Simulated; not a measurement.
# Cd4Mg4, PBE with spin-orbit coupling: a self-consistent calculation at fixed positions

Program: an electronic-structure code (development build), plane waves with its own PAW datasets. The cell is a known structure type with other elements put in, at an estimated volume, with no exact symmetry. It was generated, and needn't be a real material.

## Input

Lengths are in Å, energies in eV and positions fractional. Keys for the starting density, mixing and convergence are left out.

```yaml
crystal:
  lattice:
    - [5.13487335, 3.31969504, 0.00807005]
    - [-5.13461235, 3.31929195, -0.00345758]
    - [0.00607672, 0.00377099, 5.42578407]
  atoms:
    - { symbol: Cd, position: [0.6262, 0.367244, 0.199607] }
    - { symbol: Cd, position: [0.122949, 0.866496, 0.186525] }
    - { symbol: Cd, position: [0.870888, 0.110947, 0.830539] }
    - { symbol: Cd, position: [0.372193, 0.623829, 0.835965] }
    - { symbol: Mg, position: [0.341266, 0.109387, 0.681235] }
    - { symbol: Mg, position: [0.860258, 0.638922, 0.695952] }
    - { symbol: Mg, position: [0.116029, 0.376414, 0.32156] }
    - { symbol: Mg, position: [0.614848, 0.86271, 0.302601] }
kpoints:
  mp_grid: { grid: [3, 3, 4], shift: [0.5, 0.0, 0.5] }
magnetization:
  noncollinear: true
  spin_orbit: true
scf:
  occupations: { method: fermi_dirac }
hamiltonian:
  pseudopotentials: { kind: paw_fr }
  xc: pbe
basis:
  ecutwfc: 420
```

## Result

- Free energy: -40724.6385 eV per cell, -5090.5798 eV per atom (its zero depends on the PAW datasets)
- Energy extrapolated to zero smearing: -40724.5893 eV per cell
- Valence electrons: 120
- k-points at the start of the run: 18
- Spin: spinor wavefunctions, with every site's spin moment under 0.01 μB

Electrons near each atom are the smooth valence density's integral over a sphere (radii in Å: Cd 1.40, Mg 1.40). The spheres may overlap, only waves up to 11 Å⁻¹ are summed, and the values aren't ionic charges.

| Atom | Electrons |
|---|---|
| Cd 1 | 18.72 |
| Cd 2 | 18.74 |
| Cd 3 | 18.73 |
| Cd 4 | 18.73 |
| Mg 5 | 8.80 |
| Mg 6 | 8.81 |
| Mg 7 | 8.80 |
| Mg 8 | 8.81 |

Long-wave Fourier components of the smooth valence density, as its integral over the cell times exp(-iG·r), in electrons:

| h k l | d, Å | Re | Im |
|---|---|---|---|
| 1 0 0 | 5.576 | 0.95 | -0.31 |
| 0 1 0 | 5.575 | 1.49 | 2.78 |
| 0 0 1 | 5.426 | 16.5 | -2.40 |
| 1 -1 0 | 5.135 | 1.31 | 0.18 |
| 1 0 1 | 3.893 | 0.79 | 1.68 |
| 0 1 -1 | 3.888 | 2.17 | -0.03 |
| 0 1 1 | 3.888 | -0.60 | 4.48 |
| 1 0 -1 | 3.884 | -0.71 | -1.10 |
| 1 -1 1 | 3.734 | -27.4 | 9.05 |
| 1 -1 -1 | 3.725 | 25.8 | -0.10 |
| 1 1 0 | 3.320 | 28.2 | -0.15 |
| 2 -1 0 | 3.043 | 0.39 | 0.23 |
| 1 -2 0 | 3.042 | 1.43 | -1.02 |
| 1 1 1 | 2.833 | 32.5 | 1.08 |

This state isn't known to be the ground state.
